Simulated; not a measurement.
# Cl10Li2Dy4, PBE: a self-consistent calculation at fixed positions

Program: an electronic-structure code (development build), plane waves with its own PAW datasets. The cell is a known structure type with other elements put in, then strained and with its atoms displaced. It was generated, and needn't be a real material.

## Input

Lengths are in Å, energies in eV and positions fractional. Keys for the starting density, mixing and convergence are left out.

```yaml
crystal:
  lattice:
    - [0.034789, 6.846756, -0.11113]
    - [8.169966, -3.382294, 0.259178]
    - [0.56444, 0.125944, -7.264969]
  atoms:
    - { symbol: Cl, position: [0.024118, 0.983871, 0.753423] }
    - { symbol: Cl, position: [0.917283, 0.984144, 0.281673] }
    - { symbol: Li, position: [0.543917, 0.526073, 0.046078] }
    - { symbol: Li, position: [0.975173, 0.490547, 0.500026] }
    - { symbol: Cl, position: [0.501042, 0.820518, 0.890487] }
    - { symbol: Cl, position: [0.715692, 0.157025, 0.570427] }
    - { symbol: Cl, position: [0.4803, 0.176697, 0.045489] }
    - { symbol: Cl, position: [0.299875, 0.826069, 0.443051] }
    - { symbol: Dy, position: [0.623382, 0.779044, 0.559288] }
    - { symbol: Dy, position: [0.891579, 0.188818, 0.909057] }
    - { symbol: Dy, position: [0.312485, 0.197529, 0.447405] }
    - { symbol: Dy, position: [0.092678, 0.794677, 0.079487] }
    - { symbol: Cl, position: [0.308503, 0.467386, 0.679926] }
    - { symbol: Cl, position: [0.880872, 0.583666, 0.809652] }
    - { symbol: Cl, position: [0.714981, 0.575523, 0.310495] }
    - { symbol: Cl, position: [0.153332, 0.456252, 0.185445] }
kpoints:
  mp_grid: { grid: [3, 3, 3], shift: [0.5, 0.0, 0.0] }
magnetization:
  spin_polarized: false
scf:
  occupations: { method: fermi_dirac }
  lower_state_search: "off"
hamiltonian:
  pseudopotentials: { kind: paw }
  xc: pbe
basis:
  ecutwfc: 420
```

## Result

- Free energy: -53644.6752 eV per cell, -3352.7922 eV per atom (its zero depends on the PAW datasets)
- Energy extrapolated to zero smearing: -53643.0228 eV per cell
- Valence electrons: 156
- k-points at the start of the run: 14
- Spin: not polarised

Electrons near each atom are the smooth valence density's integral over a sphere (radii in Å: Cl 1.28, Li 1.40, Dy 1.40). The spheres may overlap, only waves up to 11 Å⁻¹ are summed, and the values aren't ionic charges.

| Atom | Electrons |
|---|---|
| Cl 1 | 6.29 |
| Cl 2 | 6.26 |
| Li 3 | 2.57 |
| Li 4 | 2.46 |
| Cl 5 | 6.26 |
| Cl 6 | 6.24 |
| Cl 7 | 6.20 |
| Cl 8 | 6.27 |
| Dy 9 | 17.94 |
| Dy 10 | 17.87 |
| Dy 11 | 17.81 |
| Dy 12 | 17.84 |
| Cl 13 | 6.22 |
| Cl 14 | 6.23 |
| Cl 15 | 6.27 |
| Cl 16 | 6.20 |

Long-wave Fourier components of the smooth valence density, as its integral over the cell times exp(-iG·r), in electrons:

| h k l | d, Å | Re | Im |
|---|---|---|---|
| 0 1 0 | 8.178 | 17.2 | 6.43 |
| 0 0 1 | 7.274 | -4.93 | 3.91 |
| 1 0 0 | 6.331 | 9.37 | -0.53 |
| 1 -1 0 | 6.296 | 11.0 | 4.80 |
| 0 1 1 | 5.582 | 3.32 | 2.35 |
| 0 1 -1 | 5.299 | -3.68 | -2.99 |
| 1 0 1 | 4.901 | 13.7 | 1.07 |
| 1 -1 1 | 4.785 | -46.9 | -8.62 |
| 1 -1 -1 | 4.736 | 2.49 | -3.03 |
| 1 0 -1 | 4.659 | 47.9 | 5.41 |
| 1 1 0 | 4.281 | -0.96 | -2.09 |
| 1 -2 0 | 4.248 | -3.11 | 2.61 |
| 0 2 0 | 4.089 | -33.0 | -9.16 |
| 1 1 1 | 3.794 | 46.5 | 12.5 |

This state isn't known to be the ground state.
